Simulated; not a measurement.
# HoCo2Al9, a composed functional: a self-consistent calculation at fixed positions

Program: an electronic-structure code (development build), plane waves with its own PAW datasets. The cell is a known structure type with other elements put in, at an estimated volume. It was generated, and needn't be a real material.

## Input

Lengths are in Å, energies in eV and positions fractional. Keys for the starting density, mixing and convergence are left out.

```yaml
crystal:
  lattice:
    - [7.852237, 0.0, 0.0]
    - [-3.926119, 6.800237, 0.0]
    - [0.0, 0.0, 3.891675]
  atoms:
    - { symbol: Ho, position: [0.0, 0.0, 0.0] }
    - { symbol: Co, position: [0.3333, 0.6667, 0.0] }
    - { symbol: Co, position: [0.6666, 0.3333, 0.0] }
    - { symbol: Al, position: [0.5, 0.0, 0.0] }
    - { symbol: Al, position: [0.5, 0.5, 0.0] }
    - { symbol: Al, position: [0.0, 0.5, 0.0] }
    - { symbol: Al, position: [0.21273, 0.42546, 0.5] }
    - { symbol: Al, position: [0.78727, 0.21273, 0.5] }
    - { symbol: Al, position: [0.57454, 0.78727, 0.5] }
    - { symbol: Al, position: [0.78727, 0.57454, 0.5] }
    - { symbol: Al, position: [0.21273, 0.78727, 0.5] }
    - { symbol: Al, position: [0.42546, 0.21273, 0.5] }
kpoints:
  mp_grid: { grid: [3, 3, 5], shift: [0.0, 0.0, 0.5] }
magnetization:
  spin_polarized: false
scf:
  occupations: { method: fermi_dirac, width: 0.0455 }
  lower_state_search: standard
hamiltonian:
  pseudopotentials: { kind: paw }
  xc: { exchange: r2scan, correlation: pbesol }
basis:
  ecutwfc: 500
```

## Result

- Free energy: -26496.6304 eV per cell, -2208.0525 eV per atom (its zero depends on the PAW datasets)
- Energy extrapolated to zero smearing: -26496.5407 eV per cell
- Valence electrons: 82
- k-points at the start of the run: 12
- Spin: not polarised

Electrons near each atom are the smooth valence density's integral over a sphere (radii in Å: Ho 1.40, Co 1.39, Al 1.40). The spheres may overlap, only waves up to 11 Å⁻¹ are summed, and the values aren't ionic charges.

| Atom | Electrons |
|---|---|
| Ho 1 | 18.77 |
| Co 2 | 17.34 |
| Co 3 | 17.34 |
| Al 4 | 2.43 |
| Al 5 | 2.43 |
| Al 6 | 2.43 |
| Al 7 | 2.20 |
| Al 8 | 2.20 |
| Al 9 | 2.20 |
| Al 10 | 2.20 |
| Al 11 | 2.20 |
| Al 12 | 2.20 |

Long-wave Fourier components of the smooth valence density, as its integral over the cell times exp(-iG·r), in electrons:

| h k l | d, Å | Re | Im |
|---|---|---|---|
| 0 1 0 | 6.800 | -1.34 | 0.00 |
| 1 0 0 | 6.800 | -1.35 | -0.01 |
| 1 -1 0 | 6.800 | -1.35 | -0.01 |
| 1 1 0 | 3.926 | 42.5 | 0.01 |
| 1 -2 0 | 3.926 | 42.5 | 0.01 |
| 2 -1 0 | 3.926 | 42.5 | 0.02 |
| 0 0 1 | 3.892 | 40.5 | 0.00 |
| 0 2 0 | 3.400 | 1.61 | 0.00 |
| 2 0 0 | 3.400 | 1.62 | -0.01 |
| 2 -2 0 | 3.400 | 1.62 | -0.01 |
| 0 1 1 | 3.378 | 0.82 | 0.00 |
| 0 1 -1 | 3.378 | 0.82 | 0.00 |
| 1 0 1 | 3.378 | 0.82 | 0.00 |
| 1 0 -1 | 3.378 | 0.82 | 0.00 |

This state isn't known to be the ground state.
